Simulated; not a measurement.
# V10Ge6, BLYP: a self-consistent calculation at fixed positions

Program: an electronic-structure code (development build), plane waves with its own PAW datasets. The cell is strained, with displaced atoms. It was generated, and needn't be a real material.

## Input

Lengths are in Å, energies in eV and positions fractional. Keys for the starting density, mixing and convergence are left out.

```yaml
crystal:
  lattice:
    - [7.300754, -0.012349, 0.017121]
    - [-3.661072, 6.375761, -0.032703]
    - [0.011677, -0.019013, 5.006791]
  atoms:
    - { symbol: V, position: [0.314401, 0.680922, 0.990873], spin: 2.0 }
    - { symbol: V, position: [0.652834, 0.344173, 0.506059], spin: 2.0 }
    - { symbol: V, position: [0.682912, 0.363543, 0.003162], spin: 2.0 }
    - { symbol: V, position: [0.336311, 0.66787, 0.478952], spin: 2.0 }
    - { symbol: Ge, position: [0.627809, 0.016065, 0.265266], spin: 0.0 }
    - { symbol: Ge, position: [0.644575, 0.632502, 0.788471], spin: 0.0 }
    - { symbol: Ge, position: [0.028685, 0.606725, 0.191399], spin: 0.0 }
    - { symbol: Ge, position: [0.395214, 0.991019, 0.770469], spin: 0.0 }
    - { symbol: Ge, position: [0.426072, 0.421993, 0.229093], spin: 0.0 }
    - { symbol: Ge, position: [0.0243, 0.418071, 0.746421], spin: 0.0 }
    - { symbol: V, position: [0.227716, 0.027895, 0.183273], spin: 2.0 }
    - { symbol: V, position: [0.254984, 0.270919, 0.768018], spin: -2.0 }
    - { symbol: V, position: [0.001673, 0.253314, 0.230784], spin: -2.0 }
    - { symbol: V, position: [0.725938, 0.998275, 0.761277], spin: -2.0 }
    - { symbol: V, position: [0.750005, 0.757104, 0.25939], spin: -2.0 }
    - { symbol: V, position: [0.980663, 0.696914, 0.763967], spin: -2.0 }
kpoints:
  mp_grid: { grid: [3, 3, 4], shift: [0.0, 0.5, 0.0] }
magnetization:
  spin_polarized: true
scf:
  occupations: { method: gaussian, width: 0.0589 }
hamiltonian:
  pseudopotentials: { kind: paw }
  xc: blyp
basis:
  ecutwfc: 420
```

## Result

- Free energy: -55018.1424 eV per cell, -3438.6339 eV per atom (its zero depends on the PAW datasets)
- Energy extrapolated to zero smearing: -55018.1303 eV per cell
- Valence electrons: 214
- k-points at the start of the run: 19
- Spin: collinear

Electrons near each atom are the smooth valence density's integral over a sphere (radii in Å: V 1.40, Ge 1.40). The spheres may overlap, only waves up to 11 Å⁻¹ are summed, and the values aren't ionic charges. The spin moments are the program's own, from other spheres that don't overlap.

| Atom | Electrons | Spin moment, μB |
|---|---|---|
| V 1 | 12.96 | -0.01 |
| V 2 | 12.46 | 0.06 |
| V 3 | 12.71 | -0.01 |
| V 4 | 12.56 | 0.07 |
| Ge 5 | 13.43 | 0.00 |
| Ge 6 | 13.65 | 0.00 |
| Ge 7 | 13.86 | 0.00 |
| Ge 8 | 13.50 | 0.00 |
| Ge 9 | 13.64 | 0.00 |
| Ge 10 | 13.76 | 0.00 |
| V 11 | 12.12 | 0.27 |
| V 12 | 12.15 | -0.29 |
| V 13 | 12.21 | -0.14 |
| V 14 | 12.25 | -0.04 |
| V 15 | 12.24 | -0.35 |
| V 16 | 12.67 | -0.07 |

Long-wave Fourier components of the smooth valence density, as its integral over the cell times exp(-iG·r), in electrons:

| h k l | d, Å | Re | Im |
|---|---|---|---|
| 0 1 0 | 6.369 | -22.2 | 4.30 |
| 1 -1 0 | 6.343 | -15.9 | 1.39 |
| 1 0 0 | 6.325 | -12.3 | 2.25 |
| 0 0 1 | 5.007 | 17.2 | 0.84 |
| 0 1 -1 | 3.951 | 1.73 | 5.07 |
| 1 -1 1 | 3.945 | 3.13 | -14.0 |
| 1 0 1 | 3.926 | 5.74 | -5.37 |
| 1 0 -1 | 3.925 | 5.62 | -5.77 |
| 0 1 1 | 3.922 | -5.18 | -0.07 |
| 1 -1 -1 | 3.915 | -4.21 | -0.90 |
| 1 -2 0 | 3.676 | -5.34 | 11.5 |
| 1 1 0 | 3.665 | -15.0 | 2.27 |
| 2 -1 0 | 3.650 | -10.1 | 6.57 |
| 0 2 0 | 3.185 | 1.45 | -6.03 |

This state isn't known to be the ground state.
